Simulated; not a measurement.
# Cl8Ag2Au2, a composed functional: a self-consistent calculation at fixed positions

Program: an electronic-structure code (development build), plane waves with its own PAW datasets. The cell is a slab in vacuum. It was generated, and needn't be a real material.

## Input

Lengths are in Å, energies in eV and positions fractional. Keys for the starting density, mixing and convergence are left out.

```yaml
crystal:
  lattice:
    - [13.177488, 0.0, 0.0]
    - [0.032114, -4.065593, 0.0]
    - [0.0, 0.0, 13.005203]
  atoms:
    - { symbol: Cl, position: [0.093868, 0.437255, 0.096458] }
    - { symbol: Cl, position: [0.307641, 0.928354, 0.087123] }
    - { symbol: Cl, position: [0.80898, 0.771625, 0.086435] }
    - { symbol: Cl, position: [0.59022, 0.285049, 0.096581] }
    - { symbol: Cl, position: [0.724982, 0.642532, 0.343359] }
    - { symbol: Cl, position: [0.441082, 0.631607, 0.265154] }
    - { symbol: Cl, position: [0.945255, 0.097, 0.264004] }
    - { symbol: Cl, position: [0.224172, 0.078556, 0.335939] }
    - { symbol: Ag, position: [0.584814, 0.108892, 0.295185] }
    - { symbol: Ag, position: [0.083968, 0.628581, 0.298244] }
    - { symbol: Au, position: [0.940828, 0.102502, 0.096687] }
    - { symbol: Au, position: [0.449321, 0.602064, 0.091687] }
kpoints:
  mp_grid: { grid: [2, 5, 1], shift: [0.0, 0.5, 0.0] }
magnetization:
  spin_polarized: false
scf:
  occupations: { method: methfessel_paxton, width: 0.2996 }
  lower_state_search: "off"
hamiltonian:
  pseudopotentials: { kind: paw }
  xc: { exchange: b88, correlation: lda }
basis:
  ecutwfc: 420
```

## Result

- Free energy: -50704.6856 eV per cell, -4225.3905 eV per atom (its zero depends on the PAW datasets)
- Energy extrapolated to zero smearing: -50704.6660 eV per cell
- Valence electrons: 132
- k-points at the start of the run: 6
- Spin: not polarised

Electrons near each atom are the smooth valence density's integral over a sphere (radii in Å: Cl 1.28, Ag 1.40, Au 1.40). The spheres may overlap, only waves up to 11 Å⁻¹ are summed, and the values aren't ionic charges.

| Atom | Electrons |
|---|---|
| Cl 1 | 6.16 |
| Cl 2 | 6.20 |
| Cl 3 | 6.26 |
| Cl 4 | 6.27 |
| Cl 5 | 6.08 |
| Cl 6 | 6.21 |
| Cl 7 | 6.30 |
| Cl 8 | 6.09 |
| Ag 9 | 17.77 |
| Ag 10 | 17.78 |
| Au 11 | 17.94 |
| Au 12 | 17.93 |

Long-wave Fourier components of the smooth valence density, as its integral over the cell times exp(-iG·r), in electrons:

| h k l | d, Å | Re | Im |
|---|---|---|---|
| 1 0 0 | 13.177 | -0.23 | 0.68 |
| 0 0 1 | 13.005 | 33.9 | -95.5 |
| 1 0 1 | 9.256 | -0.44 | 0.11 |
| 1 0 -1 | 9.256 | -1.17 | 0.70 |
| 2 0 0 | 6.588 | 35.7 | -7.57 |
| 0 0 2 | 6.503 | -23.1 | -21.1 |
| 2 0 1 | 5.877 | 3.94 | -2.21 |
| 2 0 -1 | 5.877 | 31.9 | 52.0 |
| 1 0 2 | 5.831 | -0.10 | 0.69 |
| 1 0 -2 | 5.831 | -1.66 | -0.02 |
| 2 0 2 | 4.628 | 22.4 | 6.64 |
| 2 0 -2 | 4.628 | -41.6 | 42.5 |
| 3 0 0 | 4.392 | -1.91 | 1.13 |
| 0 0 3 | 4.335 | 27.1 | -20.5 |

This state isn't known to be the ground state.
